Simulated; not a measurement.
# DyN, r2SCAN: a self-consistent calculation at fixed positions

Program: an electronic-structure code (development build), plane waves with its own PAW datasets. The cell is a known structure type with other elements put in, then strained and with its atoms displaced. It was generated, and needn't be a real material.

## Input

Lengths are in Å, energies in eV and positions fractional. Keys for the starting density, mixing and convergence are left out.

```yaml
crystal:
  lattice:
    - [-0.013935, 2.483649, 2.482146]
    - [2.503176, -0.021137, 2.489348]
    - [2.500515, 2.488191, -0.018477]
  atoms:
    - { symbol: Dy, position: [0.020203, 0.986969, 0.034096] }
    - { symbol: "N", position: [0.476937, 0.504291, 0.461079] }
kpoints:
  mp_grid: { grid: [6, 6, 6], shift: [0.0, 0.5, 0.5] }
magnetization:
  spin_polarized: false
scf:
  occupations: { method: gaussian, width: 0.0481 }
  lower_state_search: standard
hamiltonian:
  pseudopotentials: { kind: paw }
  xc: r2scan
basis:
  ecutwfc: 500
```

## Result

- Free energy: -11001.3240 eV per cell, -5500.6620 eV per atom (its zero depends on the PAW datasets)
- Energy extrapolated to zero smearing: -11001.3116 eV per cell
- Valence electrons: 25
- k-points at the start of the run: 108
- Spin: not polarised

Electrons near each atom are the smooth valence density's integral over a sphere (radii in Å: Dy 1.40, N 1.02). The spheres may overlap, only waves up to 11 Å⁻¹ are summed, and the values aren't ionic charges.

| Atom | Electrons |
|---|---|
| Dy 1 | 17.93 |
| N 2 | 4.82 |

Long-wave Fourier components of the smooth valence density, as its integral over the cell times exp(-iG·r), in electrons:

| h k l | d, Å | Re | Im |
|---|---|---|---|
| 0 1 0 | 2.899 | 8.81 | 1.10 |
| 0 0 1 | 2.895 | 8.68 | -3.45 |
| 1 0 0 | 2.888 | 8.77 | -2.05 |
| 1 1 1 | 2.866 | 8.62 | -4.33 |
| 0 1 1 | 2.509 | 13.7 | -0.78 |
| 1 0 1 | 2.496 | 12.9 | -2.47 |
| 1 1 0 | 2.495 | 13.8 | -0.13 |
| 1 -1 0 | 1.776 | 8.61 | -1.23 |
| 0 1 -1 | 1.774 | 8.40 | 1.69 |
| 1 0 -1 | 1.773 | 8.75 | 0.48 |
| 1 2 1 | 1.765 | 8.53 | -0.77 |
| 1 1 2 | 1.764 | 7.65 | -2.38 |
| 2 1 1 | 1.756 | 7.93 | -1.93 |
| 1 -1 -1 | 1.515 | 4.55 | 0.13 |

This state isn't known to be the ground state.
